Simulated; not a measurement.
# Ir4B3SiCe2, r2SCAN: a self-consistent calculation at fixed positions

Program: an electronic-structure code (development build), plane waves with its own PAW datasets. The cell is a crystal's, with a point defect. It was generated, and needn't be a real material.

## Input

Lengths are in Å, energies in eV and positions fractional. Keys for the starting density, mixing and convergence are left out.

```yaml
crystal:
  lattice:
    - [-0.01774, 4.547893, 2.993868]
    - [-0.081985, -4.584077, 3.050251]
    - [5.191366, 0.054551, -3.110245]
  atoms:
    - { symbol: Ir, position: [0.743478, 0.49565, 0.991927] }
    - { symbol: Ir, position: [0.005828, 0.762009, 0.507104] }
    - { symbol: Ir, position: [0.254568, 0.502403, 0.005005] }
    - { symbol: Ir, position: [0.990044, 0.238692, 0.488434] }
    - { symbol: B, position: [0.706148, 0.80991, 0.256847] }
    - { symbol: B, position: [0.056708, 0.445236, 0.246219] }
    - { symbol: B, position: [0.297422, 0.194457, 0.745985] }
    - { symbol: Si, position: [0.943014, 0.554437, 0.746755] }
    - { symbol: Ce, position: [0.371565, 0.120781, 0.245513] }
    - { symbol: Ce, position: [0.62403, 0.880009, 0.754594] }
kpoints:
  mp_grid: { grid: [4, 4, 4], shift: [0.5, 0.5, 0.5] }
magnetization:
  spin_polarized: false
scf:
  occupations: { method: cold, width: 0.1106 }
  lower_state_search: standard
hamiltonian:
  pseudopotentials: { kind: paw }
  xc: r2scan
basis:
  ecutwfc: 500
```

## Result

- Free energy: -62088.5148 eV per cell, -6208.8515 eV per atom (its zero depends on the PAW datasets)
- Energy extrapolated to zero smearing: -62088.5151 eV per cell
- Valence electrons: 105
- k-points at the start of the run: 32
- Spin: not polarised

Electrons near each atom are the smooth valence density's integral over a sphere (radii in Å: Ir 1.40, B 1.15, Si 1.40, Ce 1.40). The spheres may overlap, only waves up to 11 Å⁻¹ are summed, and the values aren't ionic charges.

| Atom | Electrons |
|---|---|
| Ir 1 | 16.82 |
| Ir 2 | 16.85 |
| Ir 3 | 16.80 |
| Ir 4 | 16.85 |
| B 5 | 3.53 |
| B 6 | 3.25 |
| B 7 | 3.51 |
| Si 8 | 5.79 |
| Ce 9 | 9.41 |
| Ce 10 | 9.40 |

Long-wave Fourier components of the smooth valence density, as its integral over the cell times exp(-iG·r), in electrons:

| h k l | d, Å | Re | Im |
|---|---|---|---|
| 0 0 1 | 5.139 | 0.36 | 0.25 |
| 0 1 -1 | 4.610 | -18.9 | 0.31 |
| 1 -1 0 | 4.565 | 0.61 | -0.12 |
| 1 0 -1 | 4.541 | -18.4 | -0.07 |
| 0 1 0 | 4.481 | -16.2 | -0.14 |
| 1 0 0 | 4.469 | 17.9 | 0.29 |
| 1 -1 1 | 3.437 | -4.99 | -0.05 |
| 1 -1 -1 | 3.390 | 4.22 | 0.14 |
| 1 1 -1 | 3.021 | -1.09 | -0.20 |
| 0 1 -2 | 2.886 | -24.5 | 0.34 |
| 1 0 -2 | 2.855 | 24.9 | 0.06 |
| 1 0 1 | 2.802 | -24.1 | -0.92 |
| 0 1 1 | 2.792 | -24.7 | -0.13 |
| 1 -2 1 | 2.658 | 9.04 | 0.27 |

This state isn't known to be the ground state.
